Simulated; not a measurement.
# Th4Ga2, a composed functional: a self-consistent calculation at fixed positions

Program: an electronic-structure code (development build), plane waves with its own PAW datasets. The cell is strained, with displaced atoms. It was generated, and needn't be a real material.

## Input

Lengths are in Å, energies in eV and positions fractional. Keys for the starting density, mixing and convergence are left out.

```yaml
crystal:
  lattice:
    - [-0.085006, -0.035855, 5.923462]
    - [3.814851, -3.873853, 2.930832]
    - [3.761687, 3.735683, -3.037711]
  atoms:
    - { symbol: Th, position: [0.586875, 0.476614, 0.781047] }
    - { symbol: Th, position: [0.239766, 0.047654, 0.576711] }
    - { symbol: Th, position: [0.364577, 0.470627, 0.181436] }
    - { symbol: Th, position: [0.845907, 0.779033, 0.514679] }
    - { symbol: Ga, position: [0.219433, 0.915494, 0.987109] }
    - { symbol: Ga, position: [0.796466, 0.008794, 0.97497] }
kpoints:
  mp_grid: { grid: [4, 4, 4], shift: [0.5, 0.5, 0.5] }
magnetization:
  spin_polarized: false
scf:
  occupations: { method: cold, width: 0.0732 }
  lower_state_search: "off"
hamiltonian:
  pseudopotentials: { kind: paw }
  xc: { exchange: r2scan, correlation: pbe }
basis:
  ecutwfc: 500
```

## Result

- Free energy: -60548.5805 eV per cell, -10091.4301 eV per atom (its zero depends on the PAW datasets)
- Energy extrapolated to zero smearing: -60548.5814 eV per cell
- Valence electrons: 74
- k-points at the start of the run: 32
- Spin: not polarised

Electrons near each atom are the smooth valence density's integral over a sphere (radii in Å: Th 1.40, Ga 1.40). The spheres may overlap, only waves up to 11 Å⁻¹ are summed, and the values aren't ionic charges.

| Atom | Electrons |
|---|---|
| Th 1 | 8.64 |
| Th 2 | 8.60 |
| Th 3 | 8.55 |
| Th 4 | 8.58 |
| Ga 5 | 12.54 |
| Ga 6 | 12.46 |

Long-wave Fourier components of the smooth valence density, as its integral over the cell times exp(-iG·r), in electrons:

| h k l | d, Å | Re | Im |
|---|---|---|---|
| 0 1 0 | 5.454 | 14.5 | 8.21 |
| 0 0 1 | 5.257 | 12.4 | 7.86 |
| 1 0 -1 | 4.731 | 4.14 | -0.96 |
| 1 1 -1 | 4.693 | 10.3 | 2.10 |
| 1 0 0 | 4.635 | -1.16 | -3.23 |
| 1 1 0 | 4.600 | 14.6 | 3.56 |
| 0 1 1 | 3.785 | 9.59 | 4.44 |
| 0 1 -1 | 3.785 | 10.1 | -4.56 |
| 1 -1 -1 | 2.999 | -9.18 | 4.06 |
| 1 -1 0 | 2.974 | 9.34 | -4.63 |
| 1 2 -1 | 2.970 | 18.9 | 11.2 |
| 2 1 -1 | 2.961 | 0.36 | 4.07 |
| 1 0 -2 | 2.946 | 16.9 | -0.80 |
| 1 2 0 | 2.946 | 2.58 | -1.98 |

This state isn't known to be the ground state.
